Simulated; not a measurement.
# Br8Pa2, a composed functional: a self-consistent calculation at fixed positions

Program: an electronic-structure code (development build), plane waves with its own PAW datasets. The cell is a crystal's, with a point defect. It was generated, and needn't be a real material.

## Input

Lengths are in Å, energies in eV and positions fractional. Keys for the starting density, mixing and convergence are left out.

```yaml
crystal:
  lattice:
    - [-4.459136, 4.545601, 3.962838]
    - [4.570998, -4.571294, 4.115382]
    - [4.359027, 4.471185, -3.991331]
  atoms:
    - { symbol: Br, position: [0.383303, 0.84685, 0.594853] }
    - { symbol: Br, position: [0.837581, 0.764312, 0.435659] }
    - { symbol: Br, position: [0.746422, 0.809747, 0.926958] }
    - { symbol: Br, position: [0.807013, 0.369373, 0.059558] }
    - { symbol: Br, position: [0.666318, 0.187464, 0.471573] }
    - { symbol: Pa, position: [0.174838, 0.666627, 0.965613] }
    - { symbol: Br, position: [0.281778, 0.210972, 0.04555] }
    - { symbol: Br, position: [0.221749, 0.25935, 0.562646] }
    - { symbol: Br, position: [0.100556, 0.849419, 0.257029] }
    - { symbol: Pa, position: [0.848876, 0.09631, 0.747671] }
kpoints:
  mp_grid: { grid: [3, 3, 3], shift: [0.5, 0.5, 0.5] }
magnetization:
  spin_polarized: false
scf:
  occupations: { method: methfessel_paxton, width: 0.0644 }
  lower_state_search: "off"
hamiltonian:
  pseudopotentials: { kind: paw }
  xc: { exchange: pbe, correlation: vwn5 }
basis:
  ecutwfc: 420
```

## Result

- Free energy: -50105.5477 eV per cell, -5010.5548 eV per atom (its zero depends on the PAW datasets)
- Energy extrapolated to zero smearing: -50105.5450 eV per cell
- Valence electrons: 82
- k-points at the start of the run: 14
- Spin: not polarised

Electrons near each atom are the smooth valence density's integral over a sphere (radii in Å: Br 1.40, Pa 1.40). The spheres may overlap, only waves up to 11 Å⁻¹ are summed, and the values aren't ionic charges.

| Atom | Electrons |
|---|---|
| Br 1 | 6.15 |
| Br 2 | 6.17 |
| Br 3 | 6.13 |
| Br 4 | 6.13 |
| Br 5 | 6.19 |
| Pa 6 | 9.69 |
| Br 7 | 6.08 |
| Br 8 | 6.05 |
| Br 9 | 6.32 |
| Pa 10 | 9.70 |

Long-wave Fourier components of the smooth valence density, as its integral over the cell times exp(-iG·r), in electrons:

| h k l | d, Å | Re | Im |
|---|---|---|---|
| 1 -1 0 | 6.414 | -4.75 | 1.65 |
| 0 0 1 | 6.274 | 3.97 | 7.31 |
| 0 1 0 | 6.072 | 11.6 | 2.05 |
| 0 1 -1 | 6.033 | -14.0 | -1.83 |
| 1 0 0 | 5.998 | 12.1 | 1.72 |
| 1 0 -1 | 5.908 | 11.7 | -3.16 |
| 1 -1 1 | 4.508 | -20.2 | -1.88 |
| 1 -1 -1 | 4.463 | 13.3 | -0.32 |
| 1 1 -1 | 4.038 | 1.68 | 0.02 |
| 1 -2 1 | 3.654 | 3.87 | 3.91 |
| 1 -2 0 | 3.650 | 0.32 | 6.75 |
| 2 -1 0 | 3.602 | -3.45 | 0.54 |
| 0 1 1 | 3.590 | -4.19 | 7.28 |
| 1 0 1 | 3.586 | 2.25 | -4.04 |

This state isn't known to be the ground state.
